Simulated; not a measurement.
# Ba2Zr2F12, r2SCAN: a self-consistent calculation at fixed positions

Program: an electronic-structure code (development build), plane waves with its own PAW datasets. The cell is disordered. It was generated, and needn't be a real material.

## Input

Lengths are in Å, energies in eV and positions fractional. Keys for the starting density, mixing and convergence are left out.

```yaml
crystal:
  lattice:
    - [7.249052, 0.680216, -0.781473]
    - [0.481111, 7.354837, -0.853517]
    - [0.77945, 0.210996, 5.016896]
  atoms:
    - { symbol: Ba, position: [0.010529, 0.303611, 0.946537] }
    - { symbol: Ba, position: [0.386803, 0.406459, 0.426544] }
    - { symbol: Zr, position: [0.595846, 0.996946, 0.831261] }
    - { symbol: Zr, position: [0.870377, 0.775572, 0.299282] }
    - { symbol: F, position: [0.744896, 0.133022, 0.238591] }
    - { symbol: F, position: [0.664452, 0.547142, 0.107094] }
    - { symbol: F, position: [0.803404, 0.67107, 0.800822] }
    - { symbol: F, position: [0.286522, 0.004879, 0.577052] }
    - { symbol: F, position: [0.419573, 0.780152, 0.558386] }
    - { symbol: F, position: [0.368367, 0.781625, 0.983611] }
    - { symbol: F, position: [0.748847, 0.233751, 0.567324] }
    - { symbol: F, position: [0.117154, 0.150234, 0.419868] }
    - { symbol: F, position: [0.029478, 0.897445, 0.864971] }
    - { symbol: F, position: [0.692255, 0.482966, 0.707788] }
    - { symbol: F, position: [0.614362, 0.338131, 0.944781] }
    - { symbol: F, position: [0.193973, 0.643782, 0.055274] }
kpoints:
  mp_grid: { grid: [3, 3, 4], shift: [0.0, 0.5, 0.5] }
magnetization:
  spin_polarized: false
scf:
  occupations: { method: cold, width: 0.0388 }
  lower_state_search: "off"
hamiltonian:
  pseudopotentials: { kind: paw }
  xc: r2scan
basis:
  ecutwfc: 500
```

## Result

- Free energy: -30026.4785 eV per cell, -1876.6549 eV per atom (its zero depends on the PAW datasets)
- Energy extrapolated to zero smearing: -30026.4770 eV per cell
- Valence electrons: 128
- k-points at the start of the run: 18
- Spin: not polarised

Electrons near each atom are the smooth valence density's integral over a sphere (radii in Å: Ba 1.40, Zr 1.40, F 0.96). The spheres may overlap, only waves up to 11 Å⁻¹ are summed, and the values aren't ionic charges.

| Atom | Electrons |
|---|---|
| Ba 1 | 7.27 |
| Ba 2 | 7.25 |
| Zr 3 | 9.44 |
| Zr 4 | 9.40 |
| F 5 | 6.66 |
| F 6 | 6.66 |
| F 7 | 6.64 |
| F 8 | 6.57 |
| F 9 | 6.60 |
| F 10 | 6.60 |
| F 11 | 6.66 |
| F 12 | 6.66 |
| F 13 | 6.61 |
| F 14 | 6.62 |
| F 15 | 6.69 |
| F 16 | 6.62 |

Long-wave Fourier components of the smooth valence density, as its integral over the cell times exp(-iG·r), in electrons:

| h k l | d, Å | Re | Im |
|---|---|---|---|
| 0 1 0 | 7.295 | 2.49 | 5.27 |
| 1 0 0 | 7.204 | -6.60 | 16.9 |
| 1 1 0 | 5.634 | 15.0 | -9.78 |
| 0 0 1 | 5.062 | 7.63 | 10.8 |
| 1 -1 0 | 4.734 | -3.45 | -9.30 |
| 0 1 -1 | 4.307 | -7.89 | 7.68 |
| 1 0 1 | 4.268 | -1.69 | -0.52 |
| 1 0 -1 | 4.026 | 6.71 | 14.7 |
| 0 1 1 | 4.025 | -13.3 | 15.1 |
| 1 1 -1 | 3.779 | -8.45 | 9.77 |
| 1 1 1 | 3.752 | 17.7 | 5.05 |
| 0 2 0 | 3.647 | -9.93 | -0.88 |
| 1 -1 1 | 3.619 | 0.09 | -9.18 |
| 2 0 0 | 3.602 | -16.8 | -5.98 |

This state isn't known to be the ground state.
